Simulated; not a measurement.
# SBeO4, PBE: a self-consistent calculation at fixed positions

Program: an electronic-structure code (development build), plane waves with its own PAW datasets. The cell is disordered. It was generated, and needn't be a real material.

## Input

Lengths are in Å, energies in eV and positions fractional. Keys for the starting density, mixing and convergence are left out.

```yaml
crystal:
  lattice:
    - [4.412753, -0.346449, -0.615367]
    - [-0.326194, 4.734108, 0.134505]
    - [0.345147, 0.072728, 3.775003]
  atoms:
    - { symbol: S, position: [0.649235, 0.465491, 0.681204] }
    - { symbol: Be, position: [0.988254, 0.051112, 0.722382] }
    - { symbol: O, position: [0.280593, 0.256554, 0.221655] }
    - { symbol: O, position: [0.999999, 0.736337, 0.242981] }
    - { symbol: O, position: [0.507406, 0.776229, 0.175153] }
    - { symbol: O, position: [0.18165, 0.616164, 0.762886] }
kpoints:
  mp_grid: { grid: [4, 4, 5], shift: [0.0, 0.0, 0.0] }
magnetization:
  spin_polarized: false
scf:
  occupations: { method: fermi_dirac }
  lower_state_search: "off"
hamiltonian:
  pseudopotentials: { kind: paw }
  xc: pbe
basis:
  ecutwfc: 420
```

## Result

- Free energy: -3246.2575 eV per cell, -541.0429 eV per atom (its zero depends on the PAW datasets)
- Energy extrapolated to zero smearing: -3246.1639 eV per cell
- Valence electrons: 32
- k-points at the start of the run: 42
- Spin: not polarised

Electrons near each atom are the smooth valence density's integral over a sphere (radii in Å: S 1.32, Be 1.31, O 0.95). The spheres may overlap, only waves up to 11 Å⁻¹ are summed, and the values aren't ionic charges.

| Atom | Electrons |
|---|---|
| S 1 | 4.68 |
| Be 2 | 0.90 |
| O 3 | 5.24 |
| O 4 | 5.20 |
| O 5 | 5.16 |
| O 6 | 5.22 |

Long-wave Fourier components of the smooth valence density, as the integral over the cell of the density times exp(-iG·r), in electrons:

| h k l | d, Å | Re | Im |
|---|---|---|---|
| 0 1 0 | 4.691 | -6.79 | 7.41 |
| 1 0 0 | 4.415 | -0.34 | -6.38 |
| 0 0 1 | 3.785 | 2.17 | -5.65 |
| 1 -1 0 | 3.481 | 1.01 | -1.42 |
| 1 1 0 | 3.002 | -2.19 | 3.47 |
| 0 1 1 | 2.996 | 2.37 | -3.41 |
| 1 0 -1 | 2.937 | 0.63 | -2.80 |
| 0 1 -1 | 2.898 | -0.48 | 6.73 |
| 1 0 1 | 2.814 | -2.93 | -0.55 |
| 1 -1 -1 | 2.642 | 0.97 | 8.19 |
| 1 -1 1 | 2.490 | -1.23 | -3.59 |
| 1 1 -1 | 2.360 | -0.20 | -6.97 |
| 0 2 0 | 2.346 | -8.61 | -2.08 |
| 1 1 1 | 2.344 | -2.58 | 5.82 |

This state isn't known to be the ground state.
